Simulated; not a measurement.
# Br8Li5Co, PBE: a self-consistent calculation at fixed positions

Program: an electronic-structure code (development build), plane waves with its own PAW datasets. The cell is a crystal's, with a point defect. It was generated, and needn't be a real material.

## Input

Lengths are in Å, energies in eV and positions fractional. Keys for the starting density, mixing and convergence are left out.

```yaml
crystal:
  lattice:
    - [0.099563, 5.409644, 5.430443]
    - [5.491194, 0.025142, 5.504864]
    - [5.516087, 5.508957, 0.00025]
  atoms:
    - { symbol: Br, position: [0.768665, 0.256288, 0.220948] }
    - { symbol: Br, position: [0.258401, 0.73534, 0.267179] }
    - { symbol: Br, position: [0.239788, 0.736176, 0.780177] }
    - { symbol: Br, position: [0.762825, 0.2108, 0.778613] }
    - { symbol: Br, position: [0.266013, 0.239773, 0.763594] }
    - { symbol: Br, position: [0.775302, 0.759971, 0.204543] }
    - { symbol: Br, position: [0.249378, 0.252538, 0.248687] }
    - { symbol: Br, position: [0.750471, 0.752629, 0.770395] }
    - { symbol: Li, position: [0.497505, 0.005733, 0.994859] }
    - { symbol: Li, position: [0.47692, 0.979384, 0.50747] }
    - { symbol: Li, position: [0.983209, 0.508236, 0.495573] }
    - { symbol: Li, position: [0.485554, 0.504133, 0.997953] }
    - { symbol: Li, position: [0.00372, 0.010811, 0.48727] }
    - { symbol: Co, position: [0.978132, 0.021343, 0.00981] }
kpoints:
  mp_grid: { grid: [3, 3, 3], shift: [0.0, 0.0, 0.5] }
magnetization:
  spin_polarized: false
scf:
  occupations: { method: fermi_dirac }
  lower_state_search: "off"
hamiltonian:
  pseudopotentials: { kind: paw }
  xc: pbe
basis:
  ecutwfc: 420
```

## Result

- Free energy: -28430.1532 eV per cell, -2030.7252 eV per atom (its zero depends on the PAW datasets)
- Energy extrapolated to zero smearing: -28430.0863 eV per cell
- Valence electrons: 88
- k-points at the start of the run: 14
- Spin: not polarised

Electrons near each atom are the smooth valence density's integral over a sphere (radii in Å: Br 1.40, Li 1.40, Co 1.39). The spheres may overlap, only waves up to 11 Å⁻¹ are summed, and the values aren't ionic charges.

| Atom | Electrons |
|---|---|
| Br 1 | 6.05 |
| Br 2 | 6.04 |
| Br 3 | 6.04 |
| Br 4 | 6.10 |
| Br 5 | 6.01 |
| Br 6 | 6.05 |
| Br 7 | 6.13 |
| Br 8 | 6.10 |
| Li 9 | 2.72 |
| Li 10 | 2.48 |
| Li 11 | 2.45 |
| Li 12 | 2.60 |
| Li 13 | 2.54 |
| Co 14 | 16.14 |

Long-wave Fourier components of the smooth valence density, as its integral over the cell times exp(-iG·r), in electrons:

| h k l | d, Å | Re | Im |
|---|---|---|---|
| 1 1 1 | 6.348 | 16.1 | 0.07 |
| 0 0 1 | 6.347 | 18.6 | -0.88 |
| 0 1 0 | 6.309 | 18.8 | -1.62 |
| 1 0 0 | 6.195 | 14.5 | 1.51 |
| 1 1 0 | 5.467 | 12.5 | 1.90 |
| 0 1 1 | 5.452 | 12.2 | -1.28 |
| 1 0 1 | 5.445 | 8.07 | 2.83 |
| 1 1 2 | 3.898 | 11.7 | -1.00 |
| 1 2 1 | 3.888 | 7.29 | -1.52 |
| 0 1 -1 | 3.885 | 12.4 | -2.47 |
| 1 0 -1 | 3.834 | 8.14 | 6.24 |
| 2 1 1 | 3.832 | 12.0 | 1.81 |
| 1 -1 0 | 3.809 | 11.5 | 5.03 |
| 1 2 2 | 3.318 | 8.82 | -4.12 |

This state isn't known to be the ground state.
